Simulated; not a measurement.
# In2P4Se8Br2, PBE: a self-consistent calculation at fixed positions

Program: an electronic-structure code (development build), plane waves with its own PAW datasets. The cell is a known structure type with other elements put in, then strained and with its atoms displaced. It was generated, and needn't be a real material.

## Input

Lengths are in Å, energies in eV and positions fractional. Keys for the starting density, mixing and convergence are left out.

```yaml
crystal:
  lattice:
    - [0.0038, 3.902008, -0.01178]
    - [10.085057, -1.941143, -0.01844]
    - [-4.59176, 1.977479, -10.252317]
  atoms:
    - { symbol: In, position: [0.354164, 0.10668, 0.4468] }
    - { symbol: In, position: [0.65902, 0.877878, 0.570609] }
    - { symbol: P, position: [0.096243, 0.332117, 0.222351] }
    - { symbol: P, position: [0.905649, 0.678442, 0.769811] }
    - { symbol: P, position: [0.270983, 0.675237, 0.09086] }
    - { symbol: P, position: [0.717759, 0.303398, 0.913323] }
    - { symbol: Se, position: [0.168282, 0.081326, 0.655678] }
    - { symbol: Se, position: [0.760992, 0.91437, 0.343221] }
    - { symbol: Se, position: [0.688848, 0.501103, 0.140171] }
    - { symbol: Se, position: [0.373255, 0.506301, 0.86633] }
    - { symbol: Se, position: [0.506508, 0.12489, 0.203626] }
    - { symbol: Se, position: [0.561466, 0.872949, 0.783579] }
    - { symbol: Se, position: [0.07559, 0.167816, 0.963254] }
    - { symbol: Se, position: [0.908673, 0.822507, 0.031872] }
    - { symbol: Br, position: [0.896444, 0.348494, 0.527123] }
    - { symbol: Br, position: [0.12237, 0.680682, 0.475075] }
kpoints:
  mp_grid: { grid: [5, 2, 2], shift: [0.5, 0.0, 0.0] }
magnetization:
  spin_polarized: false
scf:
  occupations: { method: fermi_dirac }
  lower_state_search: "off"
hamiltonian:
  pseudopotentials: { kind: paw }
  xc: pbe
basis:
  ecutwfc: 420
```

## Result

- Free energy: -63537.3816 eV per cell, -3971.0864 eV per atom (its zero depends on the PAW datasets)
- Energy extrapolated to zero smearing: -63537.3693 eV per cell
- Valence electrons: 188
- k-points at the start of the run: 12
- Spin: not polarised

Electrons near each atom are the smooth valence density's integral over a sphere (radii in Å: In 1.40, P 1.39, Se 1.40, Br 1.40). The spheres may overlap, only waves up to 11 Å⁻¹ are summed, and the values aren't ionic charges.

| Atom | Electrons |
|---|---|
| In 1 | 11.47 |
| In 2 | 11.59 |
| P 3 | 3.83 |
| P 4 | 3.88 |
| P 5 | 4.09 |
| P 6 | 4.10 |
| Se 7 | 15.11 |
| Se 8 | 15.03 |
| Se 9 | 14.82 |
| Se 10 | 14.81 |
| Se 11 | 14.73 |
| Se 12 | 14.97 |
| Se 13 | 14.81 |
| Se 14 | 14.74 |
| Br 15 | 6.00 |
| Br 16 | 6.11 |

Long-wave Fourier components of the smooth valence density, as its integral over the cell times exp(-iG·r), in electrons:

| h k l | d, Å | Re | Im |
|---|---|---|---|
| 0 0 1 | 10.257 | 14.2 | 1.55 |
| 0 1 0 | 9.214 | 35.7 | 2.98 |
| 0 1 -1 | 8.883 | -18.7 | -3.35 |
| 0 1 1 | 5.784 | -36.3 | 0.50 |
| 0 1 -2 | 5.540 | -0.42 | 0.04 |
| 0 0 2 | 5.129 | 7.30 | -3.22 |
| 0 2 -1 | 5.038 | 0.52 | -2.79 |
| 0 2 0 | 4.607 | 14.8 | -0.88 |
| 0 2 -2 | 4.442 | -12.6 | -2.27 |
| 0 1 2 | 3.863 | -4.58 | -1.79 |
| 1 -1 1 | 3.812 | -6.75 | 8.71 |
| 1 0 0 | 3.810 | -9.64 | 10.4 |
| 0 1 -3 | 3.740 | 9.90 | 4.75 |
| 1 0 1 | 3.704 | 26.9 | 5.27 |

This state isn't known to be the ground state.
